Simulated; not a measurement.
# O2Bi2F2Ca2, PBE: a self-consistent calculation at fixed positions

Program: an electronic-structure code (development build), plane waves with its own PAW datasets. The cell is strained, with displaced atoms. It was generated, and needn't be a real material.

## Input

Lengths are in Å, energies in eV and positions fractional. Keys for the starting density, mixing and convergence are left out.

```yaml
crystal:
  lattice:
    - [2.670254, 2.682067, -0.000428]
    - [2.718282, -2.730096, 0.018336]
    - [-0.045405, 0.047576, -13.534886]
  atoms:
    - { symbol: O, position: [0.243985, 0.180934, 0.995968] }
    - { symbol: O, position: [0.778413, 0.774083, 0.005017] }
    - { symbol: Bi, position: [0.237844, 0.781076, 0.903131] }
    - { symbol: Bi, position: [0.765195, 0.253157, 0.090463] }
    - { symbol: F, position: [0.244864, 0.235446, 0.50214] }
    - { symbol: F, position: [0.781357, 0.732735, 0.497467] }
    - { symbol: Ca, position: [0.287264, 0.759286, 0.590383] }
    - { symbol: Ca, position: [0.715625, 0.222379, 0.380775] }
kpoints:
  mp_grid: { grid: [5, 5, 2], shift: [0.5, 0.5, 0.0] }
magnetization:
  spin_polarized: false
scf:
  occupations: { method: fermi_dirac, width: 0.0305 }
  lower_state_search: "off"
hamiltonian:
  pseudopotentials: { kind: paw }
  xc: pbe
basis:
  ecutwfc: 420
```

## Result

- Free energy: -31180.1361 eV per cell, -3897.5170 eV per atom (its zero depends on the PAW datasets)
- Energy extrapolated to zero smearing: -31180.1354 eV per cell
- Valence electrons: 76
- k-points at the start of the run: 26
- Spin: not polarised

Electrons near each atom are the smooth valence density's integral over a sphere (radii in Å: O 0.95, Bi 1.40, F 0.96, Ca 1.40). The spheres may overlap, only waves up to 11 Å⁻¹ are summed, and the values aren't ionic charges.

| Atom | Electrons |
|---|---|
| O 1 | 5.75 |
| O 2 | 5.69 |
| Bi 3 | 12.88 |
| Bi 4 | 12.75 |
| F 5 | 6.73 |
| F 6 | 6.73 |
| Ca 7 | 8.48 |
| Ca 8 | 8.31 |

Long-wave Fourier components of the smooth valence density, as its integral over the cell times exp(-iG·r), in electrons:

| h k l | d, Å | Re | Im |
|---|---|---|---|
| 0 0 1 | 13.534 | 6.91 | -0.94 |
| 0 0 2 | 6.767 | 38.6 | 1.16 |
| 0 0 3 | 4.511 | -0.95 | 1.18 |
| 0 1 0 | 3.852 | 6.01 | 0.38 |
| 1 0 0 | 3.785 | 1.20 | -0.27 |
| 0 1 -1 | 3.715 | 20.8 | -1.39 |
| 0 1 1 | 3.696 | -14.5 | -0.09 |
| 1 0 1 | 3.645 | 21.5 | 0.94 |
| 1 0 -1 | 3.645 | -15.0 | 0.90 |
| 0 0 4 | 3.384 | -1.00 | -4.93 |
| 0 1 -2 | 3.362 | 7.72 | -0.64 |
| 0 1 2 | 3.334 | -1.08 | 4.21 |
| 1 0 2 | 3.303 | 7.10 | -1.77 |
| 1 0 -2 | 3.303 | -2.78 | -1.43 |

This state isn't known to be the ground state.
